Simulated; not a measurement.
# NiZn11F24, PBE: a self-consistent calculation at fixed positions

Program: an electronic-structure code (development build), plane waves with its own PAW datasets. The cell is a crystal's, with a point defect. It was generated, and needn't be a real material.

## Input

Lengths are in Å, energies in eV and positions fractional. Keys for the starting density, mixing and convergence are left out.

```yaml
crystal:
  lattice:
    - [4.71142533, 4.71142533, 0.0]
    - [-4.71142533, 4.71142533, 0.0]
    - [0.0, 0.0, 9.32862216]
  atoms:
    - { symbol: Ni, position: [0.0, 0.0, 0.0], spin: 2.0 }
    - { symbol: Zn, position: [0.0, 0.0, 0.333333333] }
    - { symbol: Zn, position: [0.0, 0.0, 0.666666667] }
    - { symbol: Zn, position: [0.5, 0.5, 0.0] }
    - { symbol: Zn, position: [0.5, 0.5, 0.333333333] }
    - { symbol: Zn, position: [0.5, 0.5, 0.666666667] }
    - { symbol: Zn, position: [0.5, 0.0, 0.166666667] }
    - { symbol: Zn, position: [0.5, 0.0, 0.5] }
    - { symbol: Zn, position: [0.5, 0.0, 0.833333333] }
    - { symbol: Zn, position: [0.0, 0.5, 0.166666667] }
    - { symbol: Zn, position: [0.0, 0.5, 0.5] }
    - { symbol: Zn, position: [0.0, 0.5, 0.833333333] }
    - { symbol: F, position: [0.304, 0.0, 0.0] }
    - { symbol: F, position: [0.304, 0.0, 0.333333333] }
    - { symbol: F, position: [0.304, 0.0, 0.666666667] }
    - { symbol: F, position: [0.804, 0.5, 0.0] }
    - { symbol: F, position: [0.804, 0.5, 0.333333333] }
    - { symbol: F, position: [0.804, 0.5, 0.666666667] }
    - { symbol: F, position: [0.696, 0.0, 0.0] }
    - { symbol: F, position: [0.696, 0.0, 0.333333333] }
    - { symbol: F, position: [0.696, 0.0, 0.666666667] }
    - { symbol: F, position: [0.196, 0.5, 0.0] }
    - { symbol: F, position: [0.196, 0.5, 0.333333333] }
    - { symbol: F, position: [0.196, 0.5, 0.666666667] }
    - { symbol: F, position: [0.5, 0.696, 0.166666667] }
    - { symbol: F, position: [0.5, 0.696, 0.5] }
    - { symbol: F, position: [0.5, 0.696, 0.833333333] }
    - { symbol: F, position: [0.0, 0.196, 0.166666667] }
    - { symbol: F, position: [0.0, 0.196, 0.5] }
    - { symbol: F, position: [0.0, 0.196, 0.833333333] }
    - { symbol: F, position: [0.5, 0.304, 0.166666667] }
    - { symbol: F, position: [0.5, 0.304, 0.5] }
    - { symbol: F, position: [0.5, 0.304, 0.833333333] }
    - { symbol: F, position: [0.0, 0.804, 0.166666667] }
    - { symbol: F, position: [0.0, 0.804, 0.5] }
    - { symbol: F, position: [0.0, 0.804, 0.833333333] }
kpoints:
  mp_grid: { grid: [3, 3, 2], shift: [0.5, 0.5, 0.0] }
magnetization:
  spin_polarized: true
scf:
  occupations: { method: fermi_dirac, width: 0.0179 }
hamiltonian:
  pseudopotentials: { kind: paw }
  xc: pbe
basis:
  ecutwfc: 420
```

## Result

- Free energy: -61763.6040 eV per cell, -1715.6557 eV per atom (its zero depends on the PAW datasets)
- Energy extrapolated to zero smearing: -61763.6040 eV per cell
- Valence electrons: 318
- k-points at the start of the run: 8
- Spin: collinear

Electrons near each atom are the smooth valence density's integral over a sphere (radii in Å: Ni 1.38, Zn 1.40, F 0.96). The spheres may overlap, only waves up to 11 Å⁻¹ are summed, and the values aren't ionic charges. The spin moments are the program's own, from other spheres that don't overlap.

| Atom | Electrons | Spin moment, μB |
|---|---|---|
| Ni 1 | 17.55 | 1.66 |
| Zn 2 | 11.64 | 0.00 |
| Zn 3 | 11.64 | 0.00 |
| Zn 4 | 11.64 | 0.00 |
| Zn 5 | 11.64 | 0.00 |
| Zn 6 | 11.64 | 0.00 |
| Zn 7 | 11.64 | 0.00 |
| Zn 8 | 11.64 | 0.00 |
| Zn 9 | 11.64 | 0.00 |
| Zn 10 | 11.64 | 0.00 |
| Zn 11 | 11.64 | 0.00 |
| Zn 12 | 11.64 | 0.00 |
| F 13 | 6.74 | 0.04 |
| F 14 | 6.75 | 0.00 |
| F 15 | 6.75 | 0.00 |
| F 16 | 6.75 | 0.00 |
| F 17 | 6.75 | 0.00 |
| F 18 | 6.75 | 0.00 |
| F 19 | 6.74 | 0.04 |
| F 20 | 6.75 | 0.00 |
| F 21 | 6.75 | 0.00 |
| F 22 | 6.75 | 0.00 |
| F 23 | 6.75 | 0.00 |
| F 24 | 6.75 | 0.00 |
| F 25 | 6.75 | 0.00 |
| F 26 | 6.75 | 0.00 |
| F 27 | 6.75 | 0.00 |
| F 28 | 6.74 | 0.04 |
| F 29 | 6.75 | 0.00 |
| F 30 | 6.74 | 0.04 |
| F 31 | 6.75 | 0.00 |
| F 32 | 6.75 | 0.00 |
| F 33 | 6.75 | 0.00 |
| F 34 | 6.74 | 0.04 |
| F 35 | 6.75 | 0.00 |
| F 36 | 6.74 | 0.04 |

Long-wave Fourier components of the smooth valence density, as its integral over the cell times exp(-iG·r), in electrons:

| h k l | d, Å | Re | Im |
|---|---|---|---|
| 0 0 1 | 9.329 | 5.91 | 0.00 |
| 0 1 0 | 6.663 | 5.81 | 0.00 |
| 1 0 0 | 6.663 | 5.81 | 0.00 |
| 0 1 1 | 5.422 | 5.70 | 0.00 |
| 0 1 -1 | 5.422 | 5.70 | 0.00 |
| 1 0 1 | 5.422 | 5.72 | 0.00 |
| 1 0 -1 | 5.422 | 5.72 | 0.00 |
| 1 1 0 | 4.711 | 5.61 | 0.00 |
| 1 -1 0 | 4.711 | 5.61 | 0.00 |
| 0 0 2 | 4.664 | 5.62 | 0.00 |
| 1 1 1 | 4.205 | 5.51 | 0.00 |
| 1 1 -1 | 4.205 | 5.51 | 0.00 |
| 1 -1 1 | 4.205 | 5.51 | 0.00 |
| 1 -1 -1 | 4.205 | 5.51 | 0.00 |

This state isn't known to be the ground state.
